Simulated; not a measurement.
# Cs2Au2Cl6, r2SCAN with spin-orbit coupling: a self-consistent calculation at fixed positions

Program: an electronic-structure code (development build), plane waves with its own PAW datasets. The cell matches entry 1510091 of the Crystallography Open Database, at 1.356 times its volume per atom.

## Input

Lengths are in Å, energies in eV and positions fractional. Keys for the starting density, mixing and convergence are left out.

```yaml
crystal:
  lattice:
    - [0.0, 5.279425, 5.279425]
    - [5.279425, 0.0, 5.279425]
    - [5.279425, 5.279425, 0.0]
  atoms:
    - { symbol: Cs, position: [0.25, 0.25, 0.25] }
    - { symbol: Cs, position: [0.75, 0.75, 0.75] }
    - { symbol: Au, position: [0.0, 0.0, 0.0] }
    - { symbol: Au, position: [0.5, 0.5, 0.5] }
    - { symbol: Cl, position: [0.76, 0.24, 0.24] }
    - { symbol: Cl, position: [0.24, 0.76, 0.76] }
    - { symbol: Cl, position: [0.24, 0.76, 0.24] }
    - { symbol: Cl, position: [0.76, 0.24, 0.76] }
    - { symbol: Cl, position: [0.24, 0.24, 0.76] }
    - { symbol: Cl, position: [0.76, 0.76, 0.24] }
kpoints:
  mp_grid: { grid: [3, 3, 3], shift: [0.0, 0.0, 0.0] }
magnetization:
  noncollinear: true
  spin_orbit: true
scf:
  occupations: { method: gaussian, width: 0.2378 }
hamiltonian:
  pseudopotentials: { kind: paw_fr }
  xc: r2scan
basis:
  ecutwfc: 500
```

## Result

- Free energy: -44133.8859 eV per cell, -4413.3886 eV per atom (its zero depends on the PAW datasets)
- Energy extrapolated to zero smearing: -44133.8236 eV per cell
- Valence electrons: 98
- k-points at the start of the run: 4
- Spin: spinor wavefunctions, with every site's spin moment under 0.01 μB

Electrons near each atom are the smooth valence density's integral over a sphere (radii in Å: Cs 1.40, Au 1.40, Cl 1.28). The spheres may overlap, only waves up to 11 Å⁻¹ are summed, and the values aren't ionic charges.

| Atom | Electrons |
|---|---|
| Cs 1 | 6.67 |
| Cs 2 | 6.67 |
| Au 3 | 17.67 |
| Au 4 | 17.50 |
| Cl 5 | 6.18 |
| Cl 6 | 6.18 |
| Cl 7 | 6.18 |
| Cl 8 | 6.18 |
| Cl 9 | 6.18 |
| Cl 10 | 6.18 |

Long-wave Fourier components of the smooth valence density, as the integral over the cell of the density times exp(-iG·r), in electrons:

| h k l | d, Å | Re | Im |
|---|---|---|---|
| 0 0 1 | 6.096 | 2.20 | 0.00 |
| 0 1 0 | 6.096 | 2.20 | 0.00 |
| 1 0 0 | 6.096 | 2.20 | 0.00 |
| 1 1 1 | 6.096 | 2.20 | 0.00 |
| 0 1 1 | 5.279 | 31.1 | 0.00 |
| 1 0 1 | 5.279 | 31.1 | 0.00 |
| 1 1 0 | 5.279 | 31.1 | 0.00 |
| 0 1 -1 | 3.733 | 26.8 | 0.00 |
| 1 0 -1 | 3.733 | 26.8 | 0.00 |
| 1 1 2 | 3.733 | 26.8 | 0.00 |
| 1 2 1 | 3.733 | 26.8 | 0.00 |
| 1 -1 0 | 3.733 | 26.8 | 0.00 |
| 2 1 1 | 3.733 | 26.8 | 0.00 |
| 1 1 -1 | 3.184 | -0.55 | 0.00 |

This state isn't known to be the ground state.
